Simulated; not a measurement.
# BiC, r2SCAN: a self-consistent calculation at fixed positions

Program: an electronic-structure code (development build), plane waves with its own PAW datasets. The cell is a known structure type with other elements put in, at an estimated volume. It was generated, and needn't be a real material.

## Input

Lengths are in Å, energies in eV and positions fractional. Keys for the starting density, mixing and convergence are left out.

```yaml
crystal:
  lattice:
    - [0.0, 2.783916, 2.783916]
    - [2.783916, 0.0, 2.783916]
    - [2.783916, 2.783916, 0.0]
  atoms:
    - { symbol: Bi, position: [0.0, 0.0, 0.0] }
    - { symbol: C, position: [0.5, 0.5, 0.5] }
kpoints:
  mp_grid: { grid: [6, 6, 6], shift: [0.0, 0.0, 0.0] }
magnetization:
  spin_polarized: false
scf:
  occupations: { method: fermi_dirac }
  lower_state_search: "off"
hamiltonian:
  pseudopotentials: { kind: paw }
  xc: r2scan
basis:
  ecutwfc: 500
```

## Result

- Free energy: -12658.5978 eV per cell, -6329.2989 eV per atom (its zero depends on the PAW datasets)
- Energy extrapolated to zero smearing: -12658.5739 eV per cell
- Valence electrons: 19
- k-points at the start of the run: 16
- Spin: not polarised

Electrons near each atom are the smooth valence density's integral over a sphere (radii in Å: Bi 1.40, C 1.06). The spheres may overlap, only waves up to 11 Å⁻¹ are summed, and the values aren't ionic charges.

| Atom | Electrons |
|---|---|
| Bi 1 | 12.57 |
| C 2 | 3.23 |

Long-wave Fourier components of the smooth valence density, as its integral over the cell times exp(-iG·r), in electrons:

| h k l | d, Å | Re | Im |
|---|---|---|---|
| 0 1 0 | 3.215 | 5.92 | 0.00 |
| 1 0 0 | 3.215 | 5.92 | 0.00 |
| 0 0 1 | 3.215 | 5.92 | 0.00 |
| 1 1 1 | 3.215 | 5.92 | 0.00 |
| 0 1 1 | 2.784 | 9.30 | 0.00 |
| 1 0 1 | 2.784 | 9.30 | 0.00 |
| 1 1 0 | 2.784 | 9.30 | 0.00 |
| 0 1 -1 | 1.968 | 5.27 | 0.00 |
| 1 0 -1 | 1.968 | 5.27 | 0.00 |
| 1 1 2 | 1.968 | 5.27 | 0.00 |
| 1 2 1 | 1.968 | 5.27 | 0.00 |
| 1 -1 0 | 1.968 | 5.27 | 0.00 |
| 2 1 1 | 1.968 | 5.27 | 0.00 |
| 0 2 1 | 1.679 | 2.47 | 0.00 |

This state isn't known to be the ground state.
